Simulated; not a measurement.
# As2Ir2Ba, PBE: a self-consistent calculation at fixed positions

Program: an electronic-structure code (development build), plane waves with its own PAW datasets. The cell is a known structure type with other elements put in, then strained and with its atoms displaced. It was generated, and needn't be a real material.

## Input

Lengths are in Å, energies in eV and positions fractional. Keys for the starting density, mixing and convergence are left out.

```yaml
crystal:
  lattice:
    - [-0.046238, 4.075986, -0.077824]
    - [4.229509, -0.046238, -0.101505]
    - [2.253333, 2.138848, -6.705369]
  atoms:
    - { symbol: As, position: [0.362765, 0.369433, 0.312056] }
    - { symbol: As, position: [0.60431, 0.65588, 0.717198] }
    - { symbol: Ir, position: [0.811909, 0.218276, 0.471342] }
    - { symbol: Ir, position: [0.249745, 0.682576, 0.502618] }
    - { symbol: Ba, position: [0.021449, 0.059821, 0.998164] }
kpoints:
  mp_grid: { grid: [5, 5, 3], shift: [0.0, 0.0, 0.0] }
magnetization:
  spin_polarized: false
scf:
  occupations: { method: fermi_dirac }
  lower_state_search: "off"
hamiltonian:
  pseudopotentials: { kind: paw }
  xc: pbe
basis:
  ecutwfc: 420
```

## Result

- Free energy: -39533.9646 eV per cell, -7906.7929 eV per atom (its zero depends on the PAW datasets)
- Energy extrapolated to zero smearing: -39533.9080 eV per cell
- Valence electrons: 74
- k-points at the start of the run: 38
- Spin: not polarised

Electrons near each atom are the smooth valence density's integral over a sphere (radii in Å: As 1.40, Ir 1.40, Ba 1.40). The spheres may overlap, only waves up to 11 Å⁻¹ are summed, and the values aren't ionic charges.

| Atom | Electrons |
|---|---|
| As 1 | 15.01 |
| As 2 | 14.31 |
| Ir 3 | 16.24 |
| Ir 4 | 16.18 |
| Ba 5 | 7.38 |

Long-wave Fourier components of the smooth valence density, as its integral over the cell times exp(-iG·r), in electrons:

| h k l | d, Å | Re | Im |
|---|---|---|---|
| 0 0 1 | 6.606 | -30.3 | -1.63 |
| 0 1 1 | 4.083 | -7.93 | 0.47 |
| 0 1 0 | 3.968 | -12.4 | -1.65 |
| 1 0 1 | 3.935 | -7.72 | -0.49 |
| 1 0 0 | 3.851 | -7.12 | -3.29 |
| 0 0 2 | 3.303 | 7.42 | 6.81 |
| 0 1 2 | 3.126 | 23.9 | -5.54 |
| 1 0 2 | 3.050 | 23.4 | -2.02 |
| 0 1 -1 | 2.977 | 25.6 | -0.05 |
| 1 -1 0 | 2.968 | 5.55 | 14.0 |
| 1 0 -1 | 2.934 | 14.5 | 4.43 |
| 1 1 1 | 2.898 | 3.53 | -6.59 |
| 1 1 2 | 2.716 | 10.6 | 5.10 |
| 1 -1 -1 | 2.713 | 14.6 | -10.0 |

This state isn't known to be the ground state.
